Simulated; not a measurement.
# Cl8SbI3, PBE: a self-consistent calculation at fixed positions

Program: an electronic-structure code (development build), plane waves with its own PAW datasets. The cell is a slab in vacuum. It was generated, and needn't be a real material.

## Input

Lengths are in Å, energies in eV and positions fractional. Keys for the starting density, mixing and convergence are left out.

```yaml
crystal:
  lattice:
    - [7.802683, 0.0, 0.0]
    - [-1.136779, -10.959619, 0.0]
    - [0.0, 0.0, 14.249943]
  atoms:
    - { symbol: Cl, position: [0.101432, 0.95067, 0.197401] }
    - { symbol: Cl, position: [0.924947, 0.692998, 0.038961] }
    - { symbol: Cl, position: [0.519048, 0.103924, 0.081177] }
    - { symbol: Cl, position: [0.494432, 0.540469, 0.154415] }
    - { symbol: Cl, position: [0.595305, 0.269605, 0.280541] }
    - { symbol: Cl, position: [0.486569, 0.859308, 0.280242] }
    - { symbol: Sb, position: [0.538178, 0.327188, 0.114364] }
    - { symbol: I, position: [0.034951, 0.568579, 0.28801] }
    - { symbol: I, position: [0.842005, 0.007186, 0.140567] }
    - { symbol: I, position: [0.175952, 0.628608, 0.089602] }
    - { symbol: Cl, position: [0.798753, 0.339092, 0.066952] }
    - { symbol: Cl, position: [0.210652, 0.297489, 0.164997] }
kpoints:
  mp_grid: { grid: [3, 2, 1], shift: [0.5, 0.5, 0.0] }
magnetization:
  spin_polarized: false
scf:
  occupations: { method: fermi_dirac }
  lower_state_search: "off"
hamiltonian:
  pseudopotentials: { kind: paw }
  xc: pbe
basis:
  ecutwfc: 420
```

## Result

- Free energy: -37660.0754 eV per cell, -3138.3396 eV per atom (its zero depends on the PAW datasets)
- Energy extrapolated to zero smearing: -37659.8444 eV per cell
- Valence electrons: 122
- k-points at the start of the run: 3
- Spin: not polarised

Electrons near each atom are the smooth valence density's integral over a sphere (radii in Å: Cl 1.28, Sb 1.40, I 1.40). The spheres may overlap, only waves up to 11 Å⁻¹ are summed, and the values aren't ionic charges.

| Atom | Electrons |
|---|---|
| Cl 1 | 6.14 |
| Cl 2 | 6.20 |
| Cl 3 | 6.15 |
| Cl 4 | 6.15 |
| Cl 5 | 6.12 |
| Cl 6 | 5.95 |
| Sb 7 | 13.15 |
| I 8 | 14.89 |
| I 9 | 14.95 |
| I 10 | 14.95 |
| Cl 11 | 6.33 |
| Cl 12 | 6.08 |

Long-wave Fourier components of the smooth valence density, as the integral over the cell of the density times exp(-iG·r), in electrons:

| h k l | d, Å | Re | Im |
|---|---|---|---|
| 0 0 1 | 14.250 | 56.7 | -86.3 |
| 0 1 0 | 10.960 | -15.3 | -2.43 |
| 0 1 1 | 8.687 | -6.81 | 3.42 |
| 0 1 -1 | 8.687 | -2.23 | -14.4 |
| 1 0 0 | 7.761 | 7.26 | 1.49 |
| 0 0 2 | 7.125 | -17.3 | -57.6 |
| 1 0 1 | 6.816 | -0.37 | -1.18 |
| 1 0 -1 | 6.816 | 1.79 | 8.28 |
| 1 -1 0 | 6.666 | -21.0 | -10.1 |
| 1 1 0 | 6.046 | 11.1 | 43.8 |
| 1 -1 1 | 6.038 | -6.15 | 7.15 |
| 1 -1 -1 | 6.038 | 1.77 | -18.0 |
| 0 1 2 | 5.974 | -12.9 | -2.24 |
| 0 1 -2 | 5.974 | 9.44 | 0.94 |

This state isn't known to be the ground state.
